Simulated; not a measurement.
# Mo2Ta2N2, PBE: a self-consistent calculation at fixed positions

Program: an electronic-structure code (development build), plane waves with its own PAW datasets. The cell is strained, with displaced atoms. It was generated, and needn't be a real material.

## Input

Lengths are in Å, energies in eV and positions fractional. Keys for the starting density, mixing and convergence are left out.

```yaml
crystal:
  lattice:
    - [3.145295, -0.028284, -0.032739]
    - [-0.028284, 3.02455, -0.053963]
    - [-0.082884, -0.136615, 7.904399]
  atoms:
    - { symbol: Mo, position: [0.990308, 0.513094, 0.898401] }
    - { symbol: Mo, position: [0.502254, 0.00478, 0.099116] }
    - { symbol: Ta, position: [0.002393, 0.514979, 0.338514] }
    - { symbol: Ta, position: [0.4866, 0.995603, 0.667547] }
    - { symbol: "N", position: [0.999675, 0.496864, 0.618619] }
    - { symbol: "N", position: [0.491882, 0.026085, 0.383103] }
kpoints:
  mp_grid: { grid: [6, 6, 3], shift: [0.0, 0.5, 0.5] }
magnetization:
  spin_polarized: false
scf:
  occupations: { method: fermi_dirac }
  lower_state_search: "off"
hamiltonian:
  pseudopotentials: { kind: paw }
  xc: pbe
basis:
  ecutwfc: 420
```

## Result

- Free energy: -30548.8991 eV per cell, -5091.4832 eV per atom (its zero depends on the PAW datasets)
- Energy extrapolated to zero smearing: -30548.8732 eV per cell
- Valence electrons: 64
- k-points at the start of the run: 54
- Spin: not polarised

Electrons near each atom are the smooth valence density's integral over a sphere (radii in Å: Mo 1.40, Ta 1.40, N 1.02). The spheres may overlap, only waves up to 11 Å⁻¹ are summed, and the values aren't ionic charges.

| Atom | Electrons |
|---|---|
| Mo 1 | 12.96 |
| Mo 2 | 12.90 |
| Ta 3 | 11.49 |
| Ta 4 | 11.50 |
| N 5 | 5.08 |
| N 6 | 5.06 |

Long-wave Fourier components of the smooth valence density, as its integral over the cell times exp(-iG·r), in electrons:

| h k l | d, Å | Re | Im |
|---|---|---|---|
| 0 0 1 | 7.899 | 1.82 | 0.42 |
| 0 0 2 | 3.950 | -1.45 | 0.40 |
| 1 0 0 | 3.144 | 0.01 | -0.25 |
| 0 1 0 | 3.023 | 0.00 | 0.57 |
| 1 0 -1 | 2.943 | -0.34 | -1.44 |
| 1 0 1 | 2.900 | -0.21 | 3.24 |
| 0 1 -1 | 2.857 | 0.74 | 2.69 |
| 0 1 1 | 2.790 | -0.18 | -1.94 |
| 0 0 3 | 2.633 | 10.3 | -0.79 |
| 1 0 -2 | 2.486 | 0.51 | -14.5 |
| 0 1 -2 | 2.442 | 0.43 | 14.2 |
| 1 0 2 | 2.435 | -0.33 | 14.7 |
| 0 1 2 | 2.361 | -0.60 | -13.9 |
| 1 -1 0 | 2.200 | -23.2 | -1.84 |

This state isn't known to be the ground state.
